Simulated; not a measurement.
# MoKCs2F6, r2SCAN with spin-orbit coupling: a self-consistent calculation at fixed positions

Program: an electronic-structure code (development build), plane waves with its own PAW datasets. The cell is a known structure type with other elements put in, at an estimated volume. It was generated, and needn't be a real material.

## Input

Lengths are in Å, energies in eV and positions fractional. Keys for the starting density, mixing and convergence are left out.

```yaml
crystal:
  lattice:
    - [0.0, 4.544537, 4.544537]
    - [4.544537, 0.0, 4.544537]
    - [4.544537, 4.544537, 0.0]
  atoms:
    - { symbol: Mo, position: [0.0, 0.0, 0.0] }
    - { symbol: K, position: [0.5, 0.5, 0.5] }
    - { symbol: Cs, position: [0.25, 0.25, 0.25] }
    - { symbol: Cs, position: [0.75, 0.75, 0.75] }
    - { symbol: F, position: [0.773, 0.227, 0.227] }
    - { symbol: F, position: [0.227, 0.773, 0.227] }
    - { symbol: F, position: [0.227, 0.773, 0.773] }
    - { symbol: F, position: [0.773, 0.227, 0.773] }
    - { symbol: F, position: [0.227, 0.227, 0.773] }
    - { symbol: F, position: [0.773, 0.773, 0.227] }
kpoints:
  mp_grid: { grid: [4, 4, 4], shift: [0.0, 0.0, 0.0] }
magnetization:
  noncollinear: true
  spin_orbit: true
scf:
  occupations: { method: fermi_dirac, width: 0.1405 }
hamiltonian:
  pseudopotentials: { kind: paw_fr }
  xc: r2scan
basis:
  ecutwfc: 500
```

## Result

- Free energy: -22718.5683 eV per cell, -2271.8568 eV per atom (its zero depends on the PAW datasets)
- Energy extrapolated to zero smearing: -22718.2908 eV per cell
- Valence electrons: 83
- k-points at the start of the run: 8
- Spin: spinor wavefunctions, with every site's spin moment under 0.01 μB

Electrons near each atom are the smooth valence density's integral over a sphere (radii in Å: Mo 1.40, K 1.40, Cs 1.40, F 0.96). The spheres may overlap, only waves up to 11 Å⁻¹ are summed, and the values aren't ionic charges.

| Atom | Electrons |
|---|---|
| Mo 1 | 12.72 |
| K 2 | 7.94 |
| Cs 3 | 6.69 |
| Cs 4 | 6.69 |
| F 5 | 6.74 |
| F 6 | 6.74 |
| F 7 | 6.74 |
| F 8 | 6.74 |
| F 9 | 6.74 |
| F 10 | 6.74 |

Long-wave Fourier components of the smooth valence density, as its integral over the cell times exp(-iG·r), in electrons:

| h k l | d, Å | Re | Im |
|---|---|---|---|
| 0 0 1 | 5.248 | 9.57 | 0.00 |
| 0 1 0 | 5.248 | 9.57 | 0.00 |
| 1 0 0 | 5.248 | 9.57 | 0.00 |
| 1 1 1 | 5.248 | 9.57 | 0.00 |
| 0 1 1 | 4.545 | 19.7 | 0.00 |
| 1 0 1 | 4.545 | 19.7 | 0.00 |
| 1 1 0 | 4.545 | 19.7 | 0.00 |
| 1 2 1 | 3.213 | 9.81 | 0.00 |
| 2 1 1 | 3.213 | 9.81 | 0.00 |
| 0 1 -1 | 3.213 | 9.81 | 0.00 |
| 1 0 -1 | 3.213 | 9.81 | 0.00 |
| 1 1 2 | 3.213 | 9.81 | 0.00 |
| 1 -1 0 | 3.213 | 9.81 | 0.00 |
| 0 1 2 | 2.740 | 0.91 | 0.00 |

A later search on this cell and these settings reached a state 180 meV per atom lower, so the state above isn't the ground state.
